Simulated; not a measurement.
# Pb4Te2O10, a composed functional: a self-consistent calculation at fixed positions

Program: an electronic-structure code (development build), plane waves with its own PAW datasets. The cell matches entry 2002145 of the Crystallography Open Database, at 0.986 times its volume per atom.

## Input

Lengths are in Å, energies in eV and positions fractional. Keys for the starting density, mixing and convergence are left out.

```yaml
crystal:
  lattice:
    - [0.0, 5.687216, 0.0]
    - [6.5188, -2.843608, 0.0]
    - [-2.355069, 2.843608, -6.219709]
  atoms:
    - { symbol: Pb, position: [0.293, 0.3966, 0.8174] }
    - { symbol: Pb, position: [0.2862, 0.8966, 0.3174] }
    - { symbol: Pb, position: [0.60829, 0.03743, 0.81365] }
    - { symbol: Pb, position: [0.61549, 0.53743, 0.31365] }
    - { symbol: Te, position: [0.9504, 0.7151, 0.8143] }
    - { symbol: Te, position: [0.9504, 0.2151, 0.3143] }
    - { symbol: O, position: [0.6899, 0.5059, 0.9485] }
    - { symbol: O, position: [0.8675, 0.0059, 0.4485] }
    - { symbol: O, position: [0.2527, 0.9067, 0.6845] }
    - { symbol: O, position: [0.9695, 0.4067, 0.1845] }
    - { symbol: O, position: [0.0897, 0.4762, 0.554] }
    - { symbol: O, position: [0.8325, 0.9762, 0.054] }
    - { symbol: O, position: [0.5915, 0.2369, 0.4457] }
    - { symbol: O, position: [0.1997, 0.7369, 0.9457] }
    - { symbol: O, position: [0.2958, 0.2092, 0.184] }
    - { symbol: O, position: [0.7294, 0.7092, 0.684] }
kpoints:
  mp_grid: { grid: [4, 3, 3], shift: [0.5, 0.5, 0.0] }
magnetization:
  spin_polarized: false
scf:
  occupations: { method: cold, width: 0.0201 }
  lower_state_search: "off"
hamiltonian:
  pseudopotentials: { kind: paw }
  xc: { exchange: rpw86, correlation: lyp }
basis:
  ecutwfc: 420
```

## Result

- Free energy: -67685.2776 eV per cell, -4230.3298 eV per atom (its zero depends on the PAW datasets)
- Energy extrapolated to zero smearing: -67685.2776 eV per cell
- Valence electrons: 148
- k-points at the start of the run: 18
- Spin: not polarised

Electrons near each atom are the smooth valence density's integral over a sphere (radii in Å: Pb 1.40, Te 1.40, O 0.95). The spheres may overlap, only waves up to 11 Å⁻¹ are summed, and the values aren't ionic charges.

| Atom | Electrons |
|---|---|
| Pb 1 | 11.84 |
| Pb 2 | 11.84 |
| Pb 3 | 11.93 |
| Pb 4 | 11.93 |
| Te 5 | 15.23 |
| Te 6 | 15.23 |
| O 7 | 5.71 |
| O 8 | 5.71 |
| O 9 | 5.75 |
| O 10 | 5.75 |
| O 11 | 5.78 |
| O 12 | 5.78 |
| O 13 | 5.75 |
| O 14 | 5.75 |
| O 15 | 5.81 |
| O 16 | 5.81 |

Long-wave Fourier components of the smooth valence density, as the integral over the cell of the density times exp(-iG·r), in electrons:

| h k l | d, Å | Re | Im |
|---|---|---|---|
| 0 1 -1 | 5.417 | 20.2 | 10.8 |
| 1 0 0 | 5.036 | 11.3 | 5.28 |
| 1 -1 1 | 5.036 | 11.3 | -5.28 |
| 1 0 1 | 4.528 | 1.69 | -5.13 |
| 1 -1 0 | 4.528 | -1.69 | -5.13 |
| 0 1 1 | 3.741 | -26.4 | 4.51 |
| 1 0 -1 | 3.497 | -0.84 | 2.34 |
| 1 -1 2 | 3.497 | 0.84 | 2.34 |
| 1 1 0 | 3.452 | -1.03 | 2.26 |
| 1 -2 1 | 3.452 | 1.03 | 2.26 |
| 0 0 2 | 3.110 | -24.7 | 28.3 |
| 1 1 -1 | 3.049 | 26.0 | 29.1 |
| 1 -2 2 | 3.049 | 26.0 | -29.1 |
| 0 2 0 | 3.048 | 5.04 | 4.18 |

This state isn't known to be the ground state.
